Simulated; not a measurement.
# SmBi, PBEsol: a self-consistent calculation at fixed positions

Program: an electronic-structure code (development build), plane waves with its own PAW datasets. The cell matches entry 9008715 of the Crystallography Open Database, at 1.036 times its volume per atom.

## Input

Lengths are in Å, energies in eV and positions fractional. Keys for the starting density, mixing and convergence are left out.

```yaml
crystal:
  lattice:
    - [0.0, 3.219018, 3.219018]
    - [3.219018, 0.0, 3.219018]
    - [3.219018, 3.219018, 0.0]
  atoms:
    - { symbol: Sm, position: [0.0, 0.0, 0.0] }
    - { symbol: Bi, position: [0.5, 0.5, 0.5] }
kpoints:
  mp_grid: { grid: [5, 5, 5], shift: [0.0, 0.0, 0.0] }
magnetization:
  spin_polarized: false
scf:
  occupations: { method: fermi_dirac, width: 0.1406 }
  lower_state_search: "off"
hamiltonian:
  pseudopotentials: { kind: paw }
  xc: pbesol
basis:
  ecutwfc: 420
```

## Result

- Free energy: -20384.4994 eV per cell, -10192.2497 eV per atom (its zero depends on the PAW datasets)
- Energy extrapolated to zero smearing: -20383.8874 eV per cell
- Valence electrons: 31
- k-points at the start of the run: 10
- Spin: not polarised

Electrons near each atom are the smooth valence density's integral over a sphere (radii in Å: Sm 1.40, Bi 1.40). The spheres may overlap, only waves up to 11 Å⁻¹ are summed, and the values aren't ionic charges.

| Atom | Electrons |
|---|---|
| Sm 1 | 13.65 |
| Bi 2 | 13.03 |

Long-wave Fourier components of the smooth valence density, as its integral over the cell times exp(-iG·r), in electrons:

| h k l | d, Å | Re | Im |
|---|---|---|---|
| 0 1 0 | 3.717 | 0.61 | 0.00 |
| 1 0 0 | 3.717 | 0.61 | 0.00 |
| 1 1 1 | 3.717 | 0.61 | 0.00 |
| 0 0 1 | 3.717 | 0.61 | 0.00 |
| 0 1 1 | 3.219 | 17.7 | 0.00 |
| 1 0 1 | 3.219 | 17.7 | 0.00 |
| 1 1 0 | 3.219 | 17.7 | 0.00 |
| 0 1 -1 | 2.276 | 11.7 | 0.00 |
| 1 0 -1 | 2.276 | 11.7 | 0.00 |
| 1 1 2 | 2.276 | 11.7 | 0.00 |
| 1 2 1 | 2.276 | 11.7 | 0.00 |
| 1 -1 0 | 2.276 | 11.7 | 0.00 |
| 2 1 1 | 2.276 | 11.7 | 0.00 |
| 0 1 2 | 1.941 | 0.84 | 0.00 |

This state isn't known to be the ground state.
